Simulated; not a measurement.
# NdHg, PBE: a self-consistent calculation at fixed positions

Program: an electronic-structure code (development build), plane waves with its own PAW datasets. The cell is a known structure type with other elements put in, at an estimated volume. It was generated, and needn't be a real material.

## Input

Lengths are in Å, energies in eV and positions fractional. Keys for the starting density, mixing and convergence are left out.

```yaml
crystal:
  lattice:
    - [0.0, 3.013887, 3.013887]
    - [3.013887, 0.0, 3.013887]
    - [3.013887, 3.013887, 0.0]
  atoms:
    - { symbol: Nd, position: [0.0, 0.0, 0.0] }
    - { symbol: Hg, position: [0.5, 0.5, 0.5] }
kpoints:
  mp_grid: { grid: [5, 5, 5], shift: [0.0, 0.0, 0.0] }
magnetization:
  spin_polarized: false
scf:
  occupations: { method: fermi_dirac }
  lower_state_search: "off"
hamiltonian:
  pseudopotentials: { kind: paw }
  xc: pbe
basis:
  ecutwfc: 420
```

## Result

- Free energy: -21142.9752 eV per cell, -10571.4876 eV per atom (its zero depends on the PAW datasets)
- Energy extrapolated to zero smearing: -21142.6383 eV per cell
- Valence electrons: 34
- k-points at the start of the run: 10
- Spin: not polarised

Electrons near each atom are the smooth valence density's integral over a sphere (radii in Å: Nd 1.40, Hg 1.40). The spheres may overlap, only waves up to 11 Å⁻¹ are summed, and the values aren't ionic charges.

| Atom | Electrons |
|---|---|
| Nd 1 | 11.57 |
| Hg 2 | 18.80 |

Long-wave Fourier components of the smooth valence density, as the integral over the cell of the density times exp(-iG·r), in electrons:

| h k l | d, Å | Re | Im |
|---|---|---|---|
| 0 0 1 | 3.480 | -6.23 | 0.00 |
| 0 1 0 | 3.480 | -6.23 | 0.00 |
| 1 0 0 | 3.480 | -6.23 | 0.00 |
| 1 1 1 | 3.480 | -6.23 | 0.00 |
| 0 1 1 | 3.014 | 19.0 | 0.00 |
| 1 0 1 | 3.014 | 19.0 | 0.00 |
| 1 1 0 | 3.014 | 19.0 | 0.00 |
| 0 1 -1 | 2.131 | 12.2 | 0.00 |
| 1 0 -1 | 2.131 | 12.2 | 0.00 |
| 1 1 2 | 2.131 | 12.2 | 0.00 |
| 1 2 1 | 2.131 | 12.2 | 0.00 |
| 1 -1 0 | 2.131 | 12.2 | 0.00 |
| 2 1 1 | 2.131 | 12.2 | 0.00 |
| 0 1 2 | 1.817 | -4.07 | 0.00 |

This state isn't known to be the ground state. Spin polarisation was switched off, and a magnetic state may lie much lower.
